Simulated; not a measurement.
# NaZr2F11, a composed functional: a self-consistent calculation at fixed positions

Program: an electronic-structure code (development build), plane waves with its own PAW datasets. The cell is a crystal's, with a point defect. It was generated, and needn't be a real material.

## Input

Lengths are in Å, energies in eV and positions fractional. Keys for the starting density, mixing and convergence are left out.

```yaml
crystal:
  lattice:
    - [4.488878, 3.364494, 0.028531]
    - [4.551456, -3.448746, 0.192414]
    - [3.246821, 0.137465, -6.943972]
  atoms:
    - { symbol: Na, position: [0.99788, 0.006534, 0.001549] }
    - { symbol: Zr, position: [0.503224, 0.512431, 0.75631] }
    - { symbol: Zr, position: [0.492896, 0.497117, 0.230826] }
    - { symbol: F, position: [0.498583, 0.493498, 0.512087] }
    - { symbol: F, position: [0.31328, 0.681659, 0.00217] }
    - { symbol: F, position: [0.663569, 0.33462, 0.999084] }
    - { symbol: F, position: [0.242402, 0.254019, 0.357224] }
    - { symbol: F, position: [0.758777, 0.740576, 0.643489] }
    - { symbol: F, position: [0.263354, 0.273753, 0.882349] }
    - { symbol: F, position: [0.740609, 0.723862, 0.109439] }
    - { symbol: F, position: [0.223738, 0.811915, 0.685666] }
    - { symbol: F, position: [0.200757, 0.773845, 0.304516] }
    - { symbol: F, position: [0.782714, 0.194552, 0.302791] }
    - { symbol: F, position: [0.807772, 0.226553, 0.701158] }
kpoints:
  mp_grid: { grid: [4, 4, 3], shift: [0.5, 0.0, 0.5] }
magnetization:
  spin_polarized: false
scf:
  occupations: { method: fermi_dirac, width: 0.0609 }
  lower_state_search: "off"
hamiltonian:
  pseudopotentials: { kind: paw }
  xc: { exchange: { rpbe: 0.85, rpw86: 0.15 }, correlation: pbe }
basis:
  ecutwfc: 420
```

## Result

- Free energy: -18813.9054 eV per cell, -1343.8504 eV per atom (its zero depends on the PAW datasets)
- Energy extrapolated to zero smearing: -18813.7738 eV per cell
- Valence electrons: 110
- k-points at the start of the run: 24
- Spin: not polarised

Electrons near each atom are the smooth valence density's integral over a sphere (radii in Å: Na 1.40, Zr 1.40, F 0.96). The spheres may overlap, only waves up to 11 Å⁻¹ are summed, and the values aren't ionic charges.

| Atom | Electrons |
|---|---|
| Na 1 | 8.38 |
| Zr 2 | 10.57 |
| Zr 3 | 10.40 |
| F 4 | 6.79 |
| F 5 | 6.75 |
| F 6 | 6.77 |
| F 7 | 6.59 |
| F 8 | 6.62 |
| F 9 | 6.72 |
| F 10 | 6.73 |
| F 11 | 6.59 |
| F 12 | 6.63 |
| F 13 | 6.58 |
| F 14 | 6.60 |

Long-wave Fourier components of the smooth valence density, as its integral over the cell times exp(-iG·r), in electrons:

| h k l | d, Å | Re | Im |
|---|---|---|---|
| 0 0 1 | 7.015 | 9.23 | 0.64 |
| 0 1 0 | 5.354 | -18.3 | 0.14 |
| 1 0 0 | 5.166 | -15.5 | -0.76 |
| 1 0 1 | 4.882 | 1.58 | -0.03 |
| 0 1 1 | 4.803 | 1.74 | -0.67 |
| 1 1 1 | 4.428 | 8.88 | 0.09 |
| 1 1 0 | 4.139 | 40.9 | -0.84 |
| 0 1 -1 | 3.862 | 4.49 | 0.46 |
| 1 0 -1 | 3.685 | 5.24 | 1.19 |
| 0 0 2 | 3.508 | -7.55 | -2.42 |
| 1 1 2 | 3.445 | -10.2 | -1.42 |
| 1 -1 0 | 3.403 | 22.3 | -0.30 |
| 1 0 2 | 3.389 | 25.5 | 1.30 |
| 0 1 2 | 3.289 | 26.7 | 2.47 |

This state isn't known to be the ground state.
